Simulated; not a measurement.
# N8, a composed functional: a self-consistent calculation at fixed positions

Program: an electronic-structure code (development build), plane waves with its own PAW datasets. The cell is strained, with displaced atoms. It was generated, and needn't be a real material.

## Input

Lengths are in Å, energies in eV and positions fractional. Keys for the starting density, mixing and convergence are left out.

```yaml
crystal:
  lattice:
    - [5.85078627, -0.02791931, 0.02908865]
    - [-0.02791931, 5.74153474, 0.00872385]
    - [0.02908865, 0.00872385, 5.85177151]
  atoms:
    - { symbol: "N", position: [0.05511839, 0.05646954, 0.0552581] }
    - { symbol: "N", position: [0.44756776, 0.94559603, 0.55257783] }
    - { symbol: "N", position: [0.55256541, 0.4470578, 0.94477026] }
    - { symbol: "N", position: [0.94628454, 0.55541416, 0.44692502] }
    - { symbol: "N", position: [0.94385829, 0.94750094, 0.9486784] }
    - { symbol: "N", position: [0.55368045, 0.05647585, 0.44529689] }
    - { symbol: "N", position: [0.44720537, 0.55558523, 0.05637033] }
    - { symbol: "N", position: [0.05588107, 0.44418597, 0.55224776] }
kpoints:
  mp_grid: { grid: [2, 2, 2], shift: [0, 0, 0] }
magnetization:
  spin_polarized: false
scf:
  occupations: { method: fermi_dirac, width: 0.0473 }
hamiltonian:
  pseudopotentials: { kind: paw }
  xc: { preset: r2scan0, exx: 0.064 }
basis:
  ecutwfc: 500
```

## Result

The hybrid ran on the mesh above. Its free energy and density were then corrected to a 3×3×3 mesh, by adding the change that an r2SCAN run showed between the two meshes.

- Free energy: -3077.9865 eV per cell, -384.7483 eV per atom (its zero depends on the PAW datasets)
- Valence electrons: 40
- k-points at the start of the run: 8
- Spin: not polarised

Electrons near each atom are the smooth valence density's integral over a sphere (radii in Å: N 1.02). The spheres may overlap, only waves up to 11 Å⁻¹ are summed, and the values aren't ionic charges.

| Atom | Electrons |
|---|---|
| N 1 | 5.53 |
| N 2 | 5.61 |
| N 3 | 5.55 |
| N 4 | 5.53 |
| N 5 | 5.53 |
| N 6 | 5.61 |
| N 7 | 5.55 |
| N 8 | 5.53 |

Long-wave Fourier components of the smooth valence density, as its integral over the cell times exp(-iG·r), in electrons:

| h k l | d, Å | Re | Im |
|---|---|---|---|
| 0 0 1 | 5.851 | -0.06 | -0.21 |
| 1 0 0 | 5.850 | -0.10 | 0.00 |
| 0 1 0 | 5.741 | 0.00 | -0.10 |
| 1 0 1 | 4.158 | -0.04 | 0.01 |
| 1 -1 0 | 4.118 | 0.10 | 0.21 |
| 1 0 -1 | 4.117 | 0.06 | 0.11 |
| 0 1 1 | 4.104 | 0.06 | -0.05 |
| 0 1 -1 | 4.092 | 0.03 | 0.11 |
| 1 1 0 | 4.078 | -0.05 | -0.01 |
| 1 -1 1 | 3.375 | 23.5 | 0.10 |
| 1 1 1 | 3.360 | 23.4 | -0.19 |
| 1 -1 -1 | 3.360 | 23.4 | 0.13 |
| 1 1 -1 | 3.332 | 23.3 | -0.12 |
| 0 0 2 | 2.926 | 19.5 | -0.06 |

This state isn't known to be the ground state.
